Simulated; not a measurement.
# Bi2Ag6Al2, a composed functional: a self-consistent calculation at fixed positions

Program: an electronic-structure code (development build), plane waves with its own PAW datasets. The cell is a known structure type with other elements put in, at an estimated volume. It was generated, and needn't be a real material.

## Input

Lengths are in Å, energies in eV and positions fractional. Keys for the starting density, mixing and convergence are left out.

```yaml
crystal:
  lattice:
    - [3.086892, 5.346648, 0.0]
    - [-3.086892, 5.346648, 0.0]
    - [0.0, -3.564432, 5.127477]
  atoms:
    - { symbol: Bi, position: [0.0, 0.0, 0.0] }
    - { symbol: Bi, position: [0.5, 0.5, 0.5] }
    - { symbol: Ag, position: [0.4907, 0.4354, 0.8743] }
    - { symbol: Ag, position: [0.9482, 0.4907, 0.8743] }
    - { symbol: Ag, position: [0.4354, 0.9482, 0.8743] }
    - { symbol: Ag, position: [0.4482, 0.9354, 0.3743] }
    - { symbol: Ag, position: [0.9354, 0.9907, 0.3743] }
    - { symbol: Ag, position: [0.9907, 0.4482, 0.3743] }
    - { symbol: Al, position: [0.2222, 0.2222, 0.6666] }
    - { symbol: Al, position: [0.7222, 0.7222, 0.1666] }
kpoints:
  mp_grid: { grid: [2, 2, 2], shift: [0, 0, 0] }
magnetization:
  spin_polarized: false
scf:
  occupations: { method: fermi_dirac }
hamiltonian:
  pseudopotentials: { kind: paw }
  xc: { preset: r2scan0, exx: 0.147 }
basis:
  ecutwfc: 500
```

## Result

The hybrid ran on the mesh above. Its free energy and density were then corrected to a 4×4×4 mesh, by adding the change that an r2SCAN run showed between the two meshes.

- Free energy: -71508.6641 eV per cell, -7150.8664 eV per atom (its zero depends on the PAW datasets)
- Valence electrons: 150
- k-points at the start of the run: 4
- Spin: not polarised

Electrons near each atom are the smooth valence density's integral over a sphere (radii in Å: Bi 1.40, Ag 1.40, Al 1.40). The spheres may overlap, only waves up to 11 Å⁻¹ are summed, and the values aren't ionic charges.

| Atom | Electrons |
|---|---|
| Bi 1 | 13.07 |
| Bi 2 | 13.07 |
| Ag 3 | 18.56 |
| Ag 4 | 18.56 |
| Ag 5 | 18.56 |
| Ag 6 | 18.56 |
| Ag 7 | 18.56 |
| Ag 8 | 18.56 |
| Al 9 | 3.99 |
| Al 10 | 3.99 |

Long-wave Fourier components of the smooth valence density, as its integral over the cell times exp(-iG·r), in electrons:

| h k l | d, Å | Re | Im |
|---|---|---|---|
| 0 1 -1 | 4.390 | -5.20 | 19.3 |
| 1 0 -1 | 4.390 | -5.20 | 19.3 |
| 1 1 0 | 4.390 | -5.20 | -19.3 |
| 0 1 1 | 3.122 | 2.23 | -19.5 |
| 1 0 1 | 3.122 | 2.23 | -19.5 |
| 1 1 -2 | 3.122 | 2.23 | 19.5 |
| 1 -1 0 | 3.087 | -8.75 | 0.00 |
| 1 2 -1 | 3.087 | -8.75 | 0.00 |
| 2 1 -1 | 3.087 | -8.75 | 0.00 |
| 1 -1 1 | 2.645 | 11.1 | -11.0 |
| 1 -1 -1 | 2.645 | -11.1 | -11.0 |
| 1 2 0 | 2.645 | 11.1 | -11.0 |
| 1 2 -2 | 2.645 | -11.1 | -11.0 |
| 2 1 0 | 2.645 | -11.1 | 11.0 |

This state isn't known to be the ground state.
